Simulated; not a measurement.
# BiRb2F6, a composed functional: a self-consistent calculation at fixed positions

Program: an electronic-structure code (development build), plane waves with its own PAW datasets. The cell is a known structure type with other elements put in, at an estimated volume. It was generated, and needn't be a real material.

## Input

Lengths are in Å, energies in eV and positions fractional. Keys for the starting density, mixing and convergence are left out.

```yaml
crystal:
  lattice:
    - [3.808732, 6.596914, 0.0]
    - [-3.808732, 6.596914, 0.0]
    - [0.0, 0.0, 5.926805]
  atoms:
    - { symbol: Bi, position: [0.0, 0.0, 0.0] }
    - { symbol: Rb, position: [0.6667, 0.6666, 0.703] }
    - { symbol: Rb, position: [0.3333, 0.3334, 0.297] }
    - { symbol: F, position: [0.3126, 0.8437, 0.2324] }
    - { symbol: F, position: [0.8437, 0.3126, 0.2324] }
    - { symbol: F, position: [0.8437, 0.8437, 0.2324] }
    - { symbol: F, position: [0.1563, 0.1563, 0.7676] }
    - { symbol: F, position: [0.1563, 0.6874, 0.7676] }
    - { symbol: F, position: [0.6874, 0.1563, 0.7676] }
kpoints:
  mp_grid: { grid: [2, 2, 2], shift: [0, 0, 0] }
magnetization:
  spin_polarized: false
scf:
  occupations: { method: fermi_dirac }
hamiltonian:
  pseudopotentials: { kind: paw }
  xc: { preset: r2scan0, exx: 0.389 }
basis:
  ecutwfc: 500
```

## Result

The hybrid ran on the mesh above. Its free energy and density were then corrected to a 3×3×3 mesh, by adding the change that an r2SCAN run showed between the two meshes.

- Free energy: -23815.8719 eV per cell, -2646.2080 eV per atom (its zero depends on the PAW datasets)
- Valence electrons: 75
- k-points at the start of the run: 6
- Spin: not polarised

Electrons near each atom are the smooth valence density's integral over a sphere (radii in Å: Bi 1.40, Rb 1.40, F 0.96). The spheres may overlap, only waves up to 11 Å⁻¹ are summed, and the values aren't ionic charges.

| Atom | Electrons |
|---|---|
| Bi 1 | 12.10 |
| Rb 2 | 7.41 |
| Rb 3 | 7.41 |
| F 4 | 6.63 |
| F 5 | 6.63 |
| F 6 | 6.63 |
| F 7 | 6.63 |
| F 8 | 6.63 |
| F 9 | 6.63 |

Long-wave Fourier components of the smooth valence density, as its integral over the cell times exp(-iG·r), in electrons:

| h k l | d, Å | Re | Im |
|---|---|---|---|
| 0 1 0 | 6.597 | 15.1 | 0.00 |
| 1 0 0 | 6.597 | 15.1 | 0.00 |
| 1 1 0 | 6.597 | 15.1 | 0.00 |
| 0 0 1 | 5.927 | 12.2 | 0.00 |
| 0 1 1 | 4.409 | 12.6 | 0.00 |
| 0 1 -1 | 4.409 | 13.3 | 0.00 |
| 1 0 1 | 4.409 | 12.6 | 0.00 |
| 1 0 -1 | 4.409 | 13.3 | 0.00 |
| 1 1 1 | 4.409 | 13.3 | 0.00 |
| 1 1 -1 | 4.409 | 12.6 | 0.00 |
| 1 -1 0 | 3.809 | 8.15 | 0.00 |
| 1 2 0 | 3.809 | 8.15 | 0.00 |
| 2 1 0 | 3.809 | 8.15 | 0.00 |
| 0 2 0 | 3.299 | -13.4 | 0.00 |

This state isn't known to be the ground state.
